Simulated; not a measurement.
# Hg2I4, r2SCAN: a self-consistent calculation at fixed positions

Program: an electronic-structure code (development build), plane waves with its own PAW datasets. The cell matches entry 9014655 of the Crystallography Open Database, at 1.030 times its volume per atom.

## Input

Lengths are in Å, energies in eV and positions fractional. Keys for the starting density, mixing and convergence are left out.

```yaml
crystal:
  lattice:
    - [4.41267484, 0.0, 0.0]
    - [0.0, 4.41267484, 0.0]
    - [0.0, 0.0, 12.5584524]
  atoms:
    - { symbol: Hg, position: [0.25, 0.75, 0.25] }
    - { symbol: Hg, position: [0.75, 0.25, 0.75] }
    - { symbol: I, position: [0.25, 0.25, 0.3898] }
    - { symbol: I, position: [0.25, 0.25, 0.8898] }
    - { symbol: I, position: [0.75, 0.75, 0.6102] }
    - { symbol: I, position: [0.75, 0.75, 0.1102] }
kpoints:
  mp_grid: { grid: [4, 4, 2], shift: [0.5, 0.5, 0.0] }
magnetization:
  spin_polarized: false
scf:
  occupations: { method: fermi_dirac }
  lower_state_search: "off"
hamiltonian:
  pseudopotentials: { kind: paw }
  xc: r2scan
basis:
  ecutwfc: 500
```

## Result

- Free energy: -57769.9221 eV per cell, -9628.3203 eV per atom (its zero depends on the PAW datasets)
- Energy extrapolated to zero smearing: -57769.9221 eV per cell
- Valence electrons: 108
- k-points at the start of the run: 6
- Spin: not polarised

Electrons near each atom are the smooth valence density's integral over a sphere (radii in Å: Hg 1.40, I 1.40). The spheres may overlap, only waves up to 11 Å⁻¹ are summed, and the values aren't ionic charges.

| Atom | Electrons |
|---|---|
| Hg 1 | 18.54 |
| Hg 2 | 18.54 |
| I 3 | 15.07 |
| I 4 | 15.07 |
| I 5 | 15.07 |
| I 6 | 15.07 |

Long-wave Fourier components of the smooth valence density, as its integral over the cell times exp(-iG·r), in electrons:

| h k l | d, Å | Re | Im |
|---|---|---|---|
| 0 0 2 | 6.279 | -24.4 | 0.00 |
| 0 1 1 | 4.163 | 30.5 | 0.00 |
| 0 1 -1 | 4.163 | -30.5 | 0.00 |
| 1 0 1 | 4.163 | -30.5 | 0.00 |
| 1 0 -1 | 4.163 | 30.5 | 0.00 |
| 0 1 2 | 3.610 | 45.7 | 0.00 |
| 0 1 -2 | 3.610 | -45.7 | 0.00 |
| 1 0 2 | 3.610 | 45.7 | 0.00 |
| 1 0 -2 | 3.610 | -45.7 | 0.00 |
| 0 0 4 | 3.140 | -13.3 | 0.00 |
| 1 1 0 | 3.120 | -15.9 | 0.00 |
| 1 -1 0 | 3.120 | 15.9 | 0.00 |
| 0 1 3 | 3.037 | -25.4 | 0.00 |
| 0 1 -3 | 3.037 | 25.4 | 0.00 |

This state isn't known to be the ground state.
